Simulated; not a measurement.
# YNi3Ge, r2SCAN: a self-consistent calculation at fixed positions

Program: an electronic-structure code (development build), plane waves with its own PAW datasets. The cell is a known structure type with other elements put in, at an estimated volume. It was generated, and needn't be a real material.

## Input

Lengths are in Å, energies in eV and positions fractional. Keys for the starting density, mixing and convergence are left out.

```yaml
crystal:
  lattice:
    - [4.263183, 0.0, 0.0]
    - [0.0, 4.263183, 0.0]
    - [0.0, 0.0, 4.263183]
  atoms:
    - { symbol: "Y", position: [0.0, 0.0, 0.0] }
    - { symbol: Ni, position: [0.0, 0.5, 0.5] }
    - { symbol: Ni, position: [0.5, 0.0, 0.5] }
    - { symbol: Ni, position: [0.5, 0.5, 0.0] }
    - { symbol: Ge, position: [0.5, 0.5, 0.5] }
kpoints:
  mp_grid: { grid: [4, 4, 4], shift: [0.0, 0.0, 0.0] }
magnetization:
  spin_polarized: false
scf:
  occupations: { method: fermi_dirac }
  lower_state_search: "off"
hamiltonian:
  pseudopotentials: { kind: paw }
  xc: r2scan
basis:
  ecutwfc: 500
```

## Result

- Free energy: -25698.7607 eV per cell, -5139.7521 eV per atom (its zero depends on the PAW datasets)
- Energy extrapolated to zero smearing: -25698.7087 eV per cell
- Valence electrons: 79
- k-points at the start of the run: 10
- Spin: not polarised

Electrons near each atom are the smooth valence density's integral over a sphere (radii in Å: Y 1.40, Ni 1.38, Ge 1.40). The spheres may overlap, only waves up to 11 Å⁻¹ are summed, and the values aren't ionic charges.

| Atom | Electrons |
|---|---|
| Y 1 | 8.69 |
| Ni 2 | 17.92 |
| Ni 3 | 17.92 |
| Ni 4 | 17.92 |
| Ge 5 | 14.35 |

Long-wave Fourier components of the smooth valence density, as its integral over the cell times exp(-iG·r), in electrons:

| h k l | d, Å | Re | Im |
|---|---|---|---|
| 0 0 1 | 4.263 | -19.8 | 0.00 |
| 0 1 0 | 4.263 | -19.8 | 0.00 |
| 1 0 0 | 4.263 | -19.8 | 0.00 |
| 0 1 1 | 3.014 | 1.21 | 0.00 |
| 0 1 -1 | 3.014 | 1.21 | 0.00 |
| 1 0 1 | 3.014 | 1.21 | 0.00 |
| 1 0 -1 | 3.014 | 1.21 | 0.00 |
| 1 1 0 | 3.014 | 1.21 | 0.00 |
| 1 -1 0 | 3.014 | 1.21 | 0.00 |
| 1 1 1 | 2.461 | 32.1 | 0.00 |
| 1 1 -1 | 2.461 | 32.1 | 0.00 |
| 1 -1 1 | 2.461 | 32.1 | 0.00 |
| 1 -1 -1 | 2.461 | 32.1 | 0.00 |
| 0 0 2 | 2.132 | 44.0 | 0.00 |

This state isn't known to be the ground state.
